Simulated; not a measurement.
# Cu8P8La, a composed functional: a self-consistent calculation at fixed positions

Program: an electronic-structure code (development build), plane waves with its own PAW datasets. The system is an isolated atom, molecule or cluster in a periodic box.

## Input

Lengths are in Å, energies in eV and positions fractional. Keys for the starting density, mixing and convergence are left out.

```yaml
crystal:
  lattice:
    - [16.136688, 0.0, 0.0]
    - [0.0, 16.136688, 0.0]
    - [0.0, 0.0, 16.136688]
  atoms:
    - { symbol: Cu, position: [0.404826478, 0.404826478, 0.638983668] }
    - { symbol: P, position: [0.321979121, 0.5, 0.421511859] }
    - { symbol: Cu, position: [0.404826478, 0.595173522, 0.638983668] }
    - { symbol: P, position: [0.321979121, 0.5, 0.560278422] }
    - { symbol: P, position: [0.5, 0.321979121, 0.421511859] }
    - { symbol: Cu, position: [0.595173522, 0.404826478, 0.638983668] }
    - { symbol: P, position: [0.5, 0.321979121, 0.560278422] }
    - { symbol: Cu, position: [0.582847356, 0.417152644, 0.342806613] }
    - { symbol: Cu, position: [0.582847356, 0.582847356, 0.342806613] }
    - { symbol: Cu, position: [0.417152644, 0.582847356, 0.342806613] }
    - { symbol: Cu, position: [0.417152644, 0.417152644, 0.342806613] }
    - { symbol: P, position: [0.678020879, 0.5, 0.421511859] }
    - { symbol: P, position: [0.5, 0.678020879, 0.421511859] }
    - { symbol: La, position: [0.5, 0.5, 0.5] }
    - { symbol: Cu, position: [0.595173522, 0.595173522, 0.638983668] }
    - { symbol: P, position: [0.5, 0.678020879, 0.560278422] }
    - { symbol: P, position: [0.678020879, 0.5, 0.560278422] }
kpoints:
  mp_grid: { grid: [1, 1, 1], shift: [0.0, 0.0, 0.0] }
magnetization:
  spin_polarized: false
scf:
  occupations: { method: fermi_dirac }
  lower_state_search: "off"
hamiltonian:
  pseudopotentials: { kind: paw }
  xc: { exchange: r2scan, correlation: pbesol }
total_charge: 1
basis:
  ecutwfc: 500
```

## Result

- Free energy: -65439.5427 eV per cell, -3849.3849 eV per atom (its zero depends on the PAW datasets)
- Energy extrapolated to zero smearing: -65439.3460 eV per cell
- Valence electrons: 202
- k-points at the start of the run: 1
- Spin: not polarised

Electrons near each atom are the smooth valence density's integral over a sphere (radii in Å: Cu 1.40, P 1.39, La 1.40). The spheres may overlap, only waves up to 11 Å⁻¹ are summed, and the values aren't ionic charges.

| Atom | Electrons |
|---|---|
| Cu 1 | 18.26 |
| P 2 | 4.39 |
| Cu 3 | 18.26 |
| P 4 | 4.43 |
| P 5 | 4.39 |
| Cu 6 | 18.26 |
| P 7 | 4.43 |
| Cu 8 | 18.35 |
| Cu 9 | 18.35 |
| Cu 10 | 18.35 |
| Cu 11 | 18.35 |
| P 12 | 4.39 |
| P 13 | 4.39 |
| La 14 | 8.28 |
| Cu 15 | 18.26 |
| P 16 | 4.43 |
| P 17 | 4.43 |

Long-wave Fourier components of the smooth valence density, as its integral over the cell times exp(-iG·r), in electrons:

| h k l | d, Å | Re | Im |
|---|---|---|---|
| 0 0 1 | 16.137 | -135 | -7.22 |
| 0 1 0 | 16.137 | -165 | 0.00 |
| 1 0 0 | 16.137 | -165 | 0.00 |
| 0 1 1 | 11.410 | 109 | 8.17 |
| 0 1 -1 | 11.410 | 109 | -8.17 |
| 1 0 1 | 11.410 | 109 | 8.17 |
| 1 0 -1 | 11.410 | 109 | -8.17 |
| 1 1 0 | 11.410 | 132 | 0.00 |
| 1 -1 0 | 11.410 | 132 | 0.00 |
| 1 1 1 | 9.316 | -86.5 | -8.53 |
| 1 1 -1 | 9.316 | -86.5 | 8.53 |
| 1 -1 1 | 9.316 | -86.5 | -8.53 |
| 1 -1 -1 | 9.316 | -86.5 | 8.53 |
| 0 0 2 | 8.068 | -8.64 | -2.05 |

This state isn't known to be the ground state.
